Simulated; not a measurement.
# B2Ir3Er, PBE +U: a self-consistent calculation at fixed positions

Program: an electronic-structure code (development build), plane waves with its own PAW datasets. The cell is strained, with displaced atoms. It was generated, and needn't be a real material.

## Input

Lengths are in Å, energies in eV and positions fractional. Keys for the starting density, mixing and convergence are left out.

```yaml
crystal:
  lattice:
    - [5.373645, 0.041827, -0.010854]
    - [2.650559, -4.813928, -0.037041]
    - [0.070737, -0.020398, -3.170756]
  atoms:
    - { symbol: B, position: [0.328032, 0.388828, 0.970599], spin: 0.0 }
    - { symbol: B, position: [0.656551, 0.68462, 0.026516], spin: 0.0 }
    - { symbol: Ir, position: [0.497174, 0.483388, 0.522816], spin: 1.0 }
    - { symbol: Ir, position: [0.015836, 0.479629, 0.518808], spin: 1.0 }
    - { symbol: Ir, position: [0.488135, 0.991432, 0.500774], spin: 1.0 }
    - { symbol: Er, position: [0.037812, 0.98346, 0.021495], spin: 3.0 }
kpoints:
  mp_grid: { grid: [4, 4, 6], shift: [0.5, 0.0, 0.5] }
magnetization:
  spin_polarized: true
scf:
  occupations: { method: fermi_dirac }
hamiltonian:
  pseudopotentials: { kind: paw }
  xc: pbe
  hubbard:
    projectors: all-electron-ortho-atomic
    sites:
      - { species: Er, l: f, u_eff: 7.2 }
      - { species: Ir, l: d, u_eff: 2.71 }
basis:
  ecutwfc: 420
```

## Result

- Free energy: -48200.7332 eV per cell, -8033.4555 eV per atom (its zero depends on the PAW datasets)
- Energy extrapolated to zero smearing: -48200.7099 eV per cell
- Valence electrons: 79
- k-points at the start of the run: 48
- Spin: collinear
- Total spin moment of the cell: about 3.0 μB

Electrons near each atom are the smooth valence density's integral over a sphere (radii in Å: B 1.15, Ir 1.40, Er 1.40). The spheres may overlap, only waves up to 11 Å⁻¹ are summed, and the values aren't ionic charges. The spin moments are the program's own, from other spheres that don't overlap.

| Atom | Electrons | Spin moment, μB |
|---|---|---|
| B 1 | 3.47 | 0.00 |
| B 2 | 2.97 | 0.00 |
| Ir 3 | 16.60 | -0.01 |
| Ir 4 | 16.33 | -0.01 |
| Ir 5 | 16.27 | -0.01 |
| Er 6 | 19.83 | 3.02 |

Long-wave Fourier components of the smooth valence density, as its integral over the cell times exp(-iG·r), in electrons:

| h k l | d, Å | Re | Im |
|---|---|---|---|
| 0 1 0 | 4.834 | 1.95 | 0.04 |
| 1 0 0 | 4.727 | 1.66 | -6.99 |
| 1 1 0 | 4.665 | 2.66 | -2.56 |
| 0 0 1 | 3.170 | -13.8 | 0.87 |
| 1 -1 0 | 2.783 | 5.85 | -2.73 |
| 1 2 0 | 2.745 | 6.47 | -3.75 |
| 2 1 0 | 2.686 | 5.32 | -3.99 |
| 0 1 1 | 2.667 | 21.0 | -0.96 |
| 1 1 1 | 2.656 | 20.1 | -2.77 |
| 1 0 1 | 2.652 | 20.3 | -3.43 |
| 0 1 -1 | 2.635 | 19.3 | 7.24 |
| 1 0 -1 | 2.615 | 19.9 | 0.55 |
| 1 1 -1 | 2.589 | 21.1 | 0.24 |
| 0 2 0 | 2.417 | 34.1 | 7.23 |

This state isn't known to be the ground state. An open f shell has many self-consistent states, and a run often ends in a higher one.
